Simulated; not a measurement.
# Sr2Mg2F8, PBE: a self-consistent calculation at fixed positions

Program: an electronic-structure code (development build), plane waves with its own PAW datasets. The cell is a slab in vacuum. It was generated, and needn't be a real material.

## Input

Lengths are in Å, energies in eV and positions fractional. Keys for the starting density, mixing and convergence are left out.

```yaml
crystal:
  lattice:
    - [6.667603, 0.0, 0.0]
    - [0.998677, 7.202073, 0.0]
    - [0.0, 0.0, 20.32933279]
  atoms:
    - { symbol: Sr, position: [0.673998, 0.225543, 0.56297731] }
    - { symbol: Sr, position: [0.423564, 0.674916, 0.43702269] }
    - { symbol: Mg, position: [0.161688, 0.090905, 0.54093869] }
    - { symbol: Mg, position: [0.871309, 0.819592, 0.43868717] }
    - { symbol: F, position: [0.6453, 0.306318, 0.44068741] }
    - { symbol: F, position: [0.081361, 0.64679, 0.46897685] }
    - { symbol: F, position: [0.298508, 0.862474, 0.54864293] }
    - { symbol: F, position: [0.944702, 0.034899, 0.48127945] }
    - { symbol: F, position: [0.98044, 0.333597, 0.5288141] }
    - { symbol: F, position: [0.452508, 0.528891, 0.54400401] }
    - { symbol: F, position: [0.291632, 0.14425, 0.46139504] }
    - { symbol: F, position: [0.700602, 0.774158, 0.51242841] }
kpoints:
  mp_grid: { grid: [3, 3, 1], shift: [0.0, 0.0, 0.0] }
magnetization:
  spin_polarized: false
scf:
  occupations: { method: fermi_dirac }
hamiltonian:
  pseudopotentials: { kind: paw }
  xc: pbe
basis:
  ecutwfc: 420
efield:
  axis: 3
  dipole_correction: true
```

## Result

- Free energy: -17412.6787 eV per cell, -1451.0566 eV per atom (its zero depends on the PAW datasets)
- Energy extrapolated to zero smearing: -17412.6705 eV per cell
- Valence electrons: 96
- k-points at the start of the run: 5
- Spin: not polarised

Electrons near each atom are the smooth valence density's integral over a sphere (radii in Å: Sr 1.40, Mg 1.40, F 0.96). The spheres may overlap, only waves up to 11 Å⁻¹ are summed, and the values aren't ionic charges.

| Atom | Electrons |
|---|---|
| Sr 1 | 7.97 |
| Sr 2 | 7.97 |
| Mg 3 | 10.02 |
| Mg 4 | 9.62 |
| F 5 | 6.62 |
| F 6 | 6.69 |
| F 7 | 6.71 |
| F 8 | 6.75 |
| F 9 | 6.67 |
| F 10 | 6.65 |
| F 11 | 6.68 |
| F 12 | 6.67 |

Long-wave Fourier components of the smooth valence density, as the integral over the cell of the density times exp(-iG·r), in electrons:

| h k l | d, Å | Re | Im |
|---|---|---|---|
| 0 0 1 | 20.329 | -91.2 | -1.74 |
| 0 0 2 | 10.165 | 77.8 | 2.94 |
| 0 1 0 | 7.202 | 8.21 | 1.65 |
| 0 1 1 | 6.789 | -2.81 | -0.56 |
| 0 1 -1 | 6.789 | -13.3 | -2.67 |
| 0 0 3 | 6.776 | -58.3 | -3.21 |
| 1 0 0 | 6.604 | 2.53 | -1.39 |
| 1 0 1 | 6.281 | -1.15 | 0.52 |
| 1 0 -1 | 6.281 | -5.35 | 2.73 |
| 0 1 2 | 5.877 | -1.73 | -0.23 |
| 0 1 -2 | 5.877 | 17.0 | 3.28 |
| 1 0 2 | 5.538 | 1.13 | 0.01 |
| 1 0 -2 | 5.538 | 9.22 | -4.40 |
| 1 1 0 | 5.239 | 15.4 | -5.90 |

This state isn't known to be the ground state.
